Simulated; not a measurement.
# CsZn4As3, PBE: a self-consistent calculation at fixed positions

Program: an electronic-structure code (development build), plane waves with its own PAW datasets. The cell is a known structure type with other elements put in, then strained and with its atoms displaced. It was generated, and needn't be a real material.

## Input

Lengths are in Å, energies in eV and positions fractional. Keys for the starting density, mixing and convergence are left out.

```yaml
crystal:
  lattice:
    - [4.217317, 0.029347, 0.045614]
    - [0.029347, 4.243088, 0.041041]
    - [0.109367, 0.098401, 9.88764]
  atoms:
    - { symbol: Cs, position: [0.021276, 0.980791, 0.492971] }
    - { symbol: Zn, position: [0.949689, 0.45905, 0.168316] }
    - { symbol: Zn, position: [0.511371, 0.065726, 0.129244] }
    - { symbol: Zn, position: [0.00263, 0.533292, 0.830683] }
    - { symbol: Zn, position: [0.576376, 0.981573, 0.840829] }
    - { symbol: As, position: [0.495595, 0.547332, 0.329117] }
    - { symbol: As, position: [0.456676, 0.442074, 0.69536] }
    - { symbol: As, position: [0.037516, 0.919218, 0.972089] }
kpoints:
  mp_grid: { grid: [4, 4, 2], shift: [0.0, 0.5, 0.5] }
magnetization:
  spin_polarized: false
scf:
  occupations: { method: fermi_dirac }
  lower_state_search: "off"
hamiltonian:
  pseudopotentials: { kind: paw }
  xc: pbe
basis:
  ecutwfc: 420
```

## Result

- Free energy: -33515.5742 eV per cell, -4189.4468 eV per atom (its zero depends on the PAW datasets)
- Energy extrapolated to zero smearing: -33515.5670 eV per cell
- Valence electrons: 102
- k-points at the start of the run: 16
- Spin: not polarised

Electrons near each atom are the smooth valence density's integral over a sphere (radii in Å: Cs 1.40, Zn 1.40, As 1.40). The spheres may overlap, only waves up to 11 Å⁻¹ are summed, and the values aren't ionic charges.

| Atom | Electrons |
|---|---|
| Cs 1 | 6.72 |
| Zn 2 | 11.15 |
| Zn 3 | 11.08 |
| Zn 4 | 11.56 |
| Zn 5 | 11.41 |
| As 6 | 13.92 |
| As 7 | 14.10 |
| As 8 | 14.34 |

Long-wave Fourier components of the smooth valence density, as its integral over the cell times exp(-iG·r), in electrons:

| h k l | d, Å | Re | Im |
|---|---|---|---|
| 0 0 1 | 9.884 | 19.8 | 4.42 |
| 0 0 2 | 4.942 | -14.8 | 6.51 |
| 0 1 0 | 4.242 | -7.79 | 2.44 |
| 1 0 0 | 4.216 | -6.51 | 1.05 |
| 0 1 1 | 3.926 | 15.0 | 5.21 |
| 1 0 1 | 3.909 | 16.7 | 5.00 |
| 0 1 -1 | 3.871 | 18.1 | -0.02 |
| 1 0 -1 | 3.848 | 11.3 | 1.68 |
| 0 0 3 | 3.295 | -7.55 | -4.34 |
| 0 1 2 | 3.250 | 15.5 | 7.60 |
| 1 0 2 | 3.243 | 20.3 | 0.00 |
| 0 1 -2 | 3.189 | 44.2 | 5.18 |
| 1 0 -2 | 3.174 | 22.4 | -6.79 |
| 1 1 0 | 3.011 | -0.01 | 10.3 |

This state isn't known to be the ground state.
